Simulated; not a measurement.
# K2Yb2S4, r2SCAN: a self-consistent calculation at fixed positions

Program: an electronic-structure code (development build), plane waves with its own PAW datasets. The cell is strained, with displaced atoms. It was generated, and needn't be a real material.

## Input

Lengths are in Å, energies in eV and positions fractional. Keys for the starting density, mixing and convergence are left out.

```yaml
crystal:
  lattice:
    - [5.889258, 3.295703, -0.026016]
    - [-1.989143, 3.340835, -0.041881]
    - [1.977643, 1.018226, 6.980127]
  atoms:
    - { symbol: K, position: [0.022915, 0.013287, 0.011823], spin: 0.0 }
    - { symbol: K, position: [0.503998, 0.44244, 0.96754], spin: 0.0 }
    - { symbol: Yb, position: [0.989591, 0.549725, 0.45052], spin: 1.0 }
    - { symbol: Yb, position: [0.514565, 0.002931, 0.517354], spin: -1.0 }
    - { symbol: S, position: [0.258356, 0.473244, 0.69506], spin: 0.0 }
    - { symbol: S, position: [0.773069, 0.99484, 0.671979], spin: 0.0 }
    - { symbol: S, position: [0.259381, 0.968869, 0.326249], spin: 0.0 }
    - { symbol: S, position: [0.692567, 0.510314, 0.302049], spin: 0.0 }
kpoints:
  mp_grid: { grid: [3, 5, 3], shift: [0.5, 0.0, 0.0] }
magnetization:
  spin_polarized: true
scf:
  occupations: { method: fermi_dirac, width: 0.0117 }
hamiltonian:
  pseudopotentials: { kind: paw }
  xc: r2scan
basis:
  ecutwfc: 500
```

## Result

- Free energy: -34333.0603 eV per cell, -4291.6325 eV per atom (its zero depends on the PAW datasets)
- Energy extrapolated to zero smearing: -34333.0593 eV per cell
- Valence electrons: 90
- k-points at the start of the run: 23
- Spin: collinear
- Total spin moment of the cell: about -0.1 μB

Electrons near each atom are the smooth valence density's integral over a sphere (radii in Å: K 1.40, Yb 1.40, S 1.32). The spheres may overlap, only waves up to 11 Å⁻¹ are summed, and the values aren't ionic charges. The spin moments are the program's own, from other spheres that don't overlap.

| Atom | Electrons | Spin moment, μB |
|---|---|---|
| K 1 | 7.87 | 0.00 |
| K 2 | 7.90 | 0.00 |
| Yb 3 | 22.13 | 0.75 |
| Yb 4 | 22.27 | -0.81 |
| S 5 | 5.43 | -0.02 |
| S 6 | 5.60 | 0.00 |
| S 7 | 5.54 | 0.01 |
| S 8 | 5.55 | -0.02 |

Long-wave Fourier components of the smooth valence density, as its integral over the cell times exp(-iG·r), in electrons:

| h k l | d, Å | Re | Im |
|---|---|---|---|
| 0 0 1 | 6.987 | -35.7 | -3.32 |
| 1 0 0 | 6.437 | -1.72 | 2.08 |
| 1 0 1 | 5.652 | 1.80 | -12.3 |
| 1 0 -1 | 4.155 | 0.78 | 4.16 |
| 0 1 0 | 3.886 | 1.25 | 3.21 |
| 1 0 2 | 3.548 | -0.52 | 12.1 |
| 0 0 2 | 3.494 | 33.3 | 7.78 |
| 0 1 -1 | 3.428 | -5.32 | -13.1 |
| 0 1 1 | 3.365 | 1.23 | -1.85 |
| 1 -1 0 | 3.355 | -20.9 | -7.35 |
| 2 0 1 | 3.326 | -19.5 | -4.08 |
| 1 1 0 | 3.299 | -21.9 | 6.81 |
| 1 -1 1 | 3.255 | 29.3 | 6.52 |
| 2 0 0 | 3.219 | 32.7 | -3.14 |

This state isn't known to be the ground state.
